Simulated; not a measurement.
# BF6Pt, a composed functional: a self-consistent calculation at fixed positions

Program: an electronic-structure code (development build), plane waves with its own PAW datasets. The cell is a known structure type with other elements put in, at an estimated volume. It was generated, and needn't be a real material.

## Input

Lengths are in Å, energies in eV and positions fractional. Keys for the starting density, mixing and convergence are left out.

```yaml
crystal:
  lattice:
    - [4.902595, 0.0, 0.0]
    - [-2.451297, 4.245776, 0.0]
    - [-2.451297, 1.415259, 4.534651]
  atoms:
    - { symbol: B, position: [0.5, 0.5, 0.5] }
    - { symbol: F, position: [0.242, 0.118, 0.751] }
    - { symbol: F, position: [0.882, 0.373, 0.751] }
    - { symbol: F, position: [0.627, 0.758, 0.751] }
    - { symbol: F, position: [0.758, 0.882, 0.249] }
    - { symbol: F, position: [0.118, 0.627, 0.249] }
    - { symbol: F, position: [0.373, 0.242, 0.249] }
    - { symbol: Pt, position: [0.0, 0.0, 0.0] }
kpoints:
  mp_grid: { grid: [3, 3, 2], shift: [0, 0, 0] }
magnetization:
  spin_polarized: false
scf:
  occupations: { method: fermi_dirac, width: 0.0476 }
hamiltonian:
  pseudopotentials: { kind: paw }
  xc:
    exchange: pbe
    correlation: pbe
    exx: { coeff: 0.231, omega: 0.208 }
basis:
  ecutwfc: 420
```

## Result

The hybrid ran on the mesh above. Its free energy and density were then corrected to a 5×5×4 mesh, by adding the change that a PBE run showed between the two meshes.

- Free energy: -17520.7119 eV per cell, -2190.0890 eV per atom (its zero depends on the PAW datasets)
- Valence electrons: 63
- k-points at the start of the run: 10
- Spin: not polarised

Electrons near each atom are the smooth valence density's integral over a sphere (radii in Å: B 1.15, F 0.96, Pt 1.40). The spheres may overlap, only waves up to 11 Å⁻¹ are summed, and the values aren't ionic charges.

| Atom | Electrons |
|---|---|
| B 1 | 1.93 |
| F 2 | 6.76 |
| F 3 | 6.76 |
| F 4 | 6.76 |
| F 5 | 6.76 |
| F 6 | 6.76 |
| F 7 | 6.76 |
| Pt 8 | 18.05 |

Long-wave Fourier components of the smooth valence density, as its integral over the cell times exp(-iG·r), in electrons:

| h k l | d, Å | Re | Im |
|---|---|---|---|
| 0 0 1 | 4.535 | 12.4 | 0.00 |
| 0 1 0 | 4.053 | 12.7 | 0.00 |
| 1 0 0 | 4.053 | 12.7 | 0.00 |
| 1 -1 -1 | 4.053 | 12.7 | 0.00 |
| 0 1 1 | 3.602 | 18.0 | 0.00 |
| 1 0 -1 | 3.602 | 18.0 | 0.00 |
| 1 -1 0 | 3.602 | 18.0 | 0.00 |
| 1 0 1 | 2.654 | 6.13 | 0.00 |
| 1 -1 -2 | 2.654 | 6.13 | 0.00 |
| 0 1 -1 | 2.654 | 6.13 | 0.00 |
| 2 -1 -1 | 2.451 | -4.35 | 0.00 |
| 1 1 0 | 2.451 | -4.35 | 0.00 |
| 1 -2 -1 | 2.451 | -4.35 | 0.00 |
| 0 1 2 | 2.291 | 6.70 | 0.00 |

This state isn't known to be the ground state.
